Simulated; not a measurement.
# As2Os2Gd, PBE +U: a self-consistent calculation at fixed positions

Program: an electronic-structure code (development build), plane waves with its own PAW datasets. The cell is a known structure type with other elements put in, then strained and with its atoms displaced. It was generated, and needn't be a real material.

## Input

Lengths are in Å, energies in eV and positions fractional. Keys for the starting density, mixing and convergence are left out.

```yaml
crystal:
  lattice:
    - [-0.037266, 4.49235, -0.01644]
    - [4.500782, -0.037266, -0.098278]
    - [2.347353, 2.24688, -5.200473]
  atoms:
    - { symbol: As, position: [0.41534, 0.39189, 0.181016] }
    - { symbol: As, position: [0.636856, 0.680837, 0.729352] }
    - { symbol: Os, position: [0.694821, 0.241213, 0.487075] }
    - { symbol: Os, position: [0.30061, 0.804164, 0.442339] }
    - { symbol: Gd, position: [0.005146, 0.011164, 0.969694] }
kpoints:
  mp_grid: { grid: [5, 5, 4], shift: [0.0, 0.5, 0.0] }
magnetization:
  spin_polarized: true
scf:
  occupations: { method: fermi_dirac }
hamiltonian:
  pseudopotentials: { kind: paw }
  xc: pbe
  hubbard:
    projectors: all-electron-ortho-atomic
    sites:
      - { species: Gd, l: f, u_eff: 5.5 }
      - { species: Os, l: d, u_eff: 1.62 }
basis:
  ecutwfc: 420
```

## Result

- Free energy: -41809.6826 eV per cell, -8361.9365 eV per atom (its zero depends on the PAW datasets)
- Energy extrapolated to zero smearing: -41809.6298 eV per cell
- Valence electrons: 80
- k-points at the start of the run: 51
- Spin: collinear
- Total spin moment of the cell: about 7.0 μB

Electrons near each atom are the smooth valence density's integral over a sphere (radii in Å: As 1.40, Os 1.40, Gd 1.40). The spheres may overlap, only waves up to 11 Å⁻¹ are summed, and the values aren't ionic charges. The spin moments are the program's own, from other spheres that don't overlap.

| Atom | Electrons | Spin moment, μB |
|---|---|---|
| As 1 | 14.36 | -0.01 |
| As 2 | 14.42 | -0.01 |
| Os 3 | 14.83 | -0.05 |
| Os 4 | 14.75 | -0.05 |
| Gd 5 | 15.53 | 7.09 |

Long-wave Fourier components of the smooth valence density, as its integral over the cell times exp(-iG·r), in electrons:

| h k l | d, Å | Re | Im |
|---|---|---|---|
| 0 0 1 | 5.139 | -7.49 | -1.91 |
| 0 1 1 | 4.189 | -9.18 | 0.37 |
| 1 0 1 | 4.128 | -0.51 | 0.99 |
| 1 0 0 | 4.104 | -12.7 | 2.43 |
| 0 1 0 | 4.054 | 3.28 | 1.72 |
| 1 -1 0 | 3.205 | 12.2 | -1.31 |
| 1 1 1 | 3.152 | 13.3 | -2.98 |
| 0 1 2 | 2.786 | 14.1 | 4.72 |
| 1 -1 -1 | 2.752 | 31.8 | -3.93 |
| 1 0 2 | 2.735 | 17.5 | 6.82 |
| 1 1 2 | 2.732 | 30.3 | 8.60 |
| 1 0 -1 | 2.714 | 25.1 | -7.73 |
| 1 -1 1 | 2.688 | 23.0 | 7.68 |
| 0 1 -1 | 2.669 | 14.9 | -6.62 |

This state isn't known to be the ground state.
